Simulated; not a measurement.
# O2Fe2Cs2, r2SCAN +U: a self-consistent calculation at fixed positions

Program: an electronic-structure code (development build), plane waves with its own PAW datasets. The cell is a known structure type with other elements put in, then strained and with its atoms displaced. It was generated, and needn't be a real material.

## Input

Lengths are in Å, energies in eV and positions fractional. Keys for the starting density, mixing and convergence are left out.

```yaml
crystal:
  lattice:
    - [5.917539, 0.07641, 0.061139]
    - [2.892462, -4.793801, 0.098344]
    - [-0.052713, 0.067338, -5.058881]
  atoms:
    - { symbol: O, position: [0.871544, 0.246585, 0.760532] }
    - { symbol: O, position: [0.120527, 0.743587, 0.247263] }
    - { symbol: Fe, position: [0.004453, 0.993387, 0.992109] }
    - { symbol: Fe, position: [0.992654, 0.005493, 0.503951] }
    - { symbol: Cs, position: [0.325528, 0.344889, 0.744738] }
    - { symbol: Cs, position: [0.662094, 0.666566, 0.246676] }
kpoints:
  mp_grid: { grid: [4, 4, 4], shift: [0.5, 0.5, 0.5] }
magnetization:
  spin_polarized: true
scf:
  occupations: { method: fermi_dirac, width: 0.0598 }
hamiltonian:
  pseudopotentials: { kind: paw }
  xc: r2scan
  hubbard:
    projectors: all-electron-ortho-atomic
    sites: [{ species: Fe, l: d, u: 5.76, j: 0.97 }]
basis:
  ecutwfc: 500
```

## Result

- Free energy: -21478.7235 eV per cell, -3579.7873 eV per atom (its zero depends on the PAW datasets)
- Energy extrapolated to zero smearing: -21478.7235 eV per cell
- Valence electrons: 62
- k-points at the start of the run: 32
- Spin: collinear
- Total spin moment of the cell: about 0.0 μB

Electrons near each atom are the smooth valence density's integral over a sphere (radii in Å: O 0.95, Fe 1.40, Cs 1.40). The spheres may overlap, only waves up to 11 Å⁻¹ are summed, and the values aren't ionic charges. The spin moments are the program's own, from other spheres that don't overlap.

| Atom | Electrons | Spin moment, μB |
|---|---|---|
| O 1 | 5.88 | 0.00 |
| O 2 | 5.79 | 0.00 |
| Fe 3 | 16.55 | -2.42 |
| Fe 4 | 16.55 | 2.42 |
| Cs 5 | 6.71 | 0.00 |
| Cs 6 | 6.71 | 0.00 |

Long-wave Fourier components of the smooth valence density, as its integral over the cell times exp(-iG·r), in electrons:

| h k l | d, Å | Re | Im |
|---|---|---|---|
| 1 0 0 | 5.106 | 30.2 | 0.21 |
| 0 0 1 | 5.057 | 0.38 | 1.01 |
| 1 1 0 | 4.984 | 30.1 | 0.78 |
| 0 1 0 | 4.829 | 21.4 | 0.32 |
| 1 1 -1 | 3.608 | 0.38 | -1.64 |
| 1 0 -1 | 3.600 | 0.24 | -1.57 |
| 1 0 1 | 3.586 | 0.36 | 0.47 |
| 0 1 -1 | 3.542 | -16.6 | -0.13 |
| 1 1 1 | 3.494 | 0.46 | 0.96 |
| 0 1 1 | 3.445 | 16.2 | 1.86 |
| 2 1 0 | 2.958 | 37.1 | 1.45 |
| 1 -1 0 | 2.861 | 21.1 | 0.56 |
| 1 2 0 | 2.796 | 20.6 | -0.36 |
| 2 1 -1 | 2.577 | 0.11 | -1.50 |

This state isn't known to be the ground state.
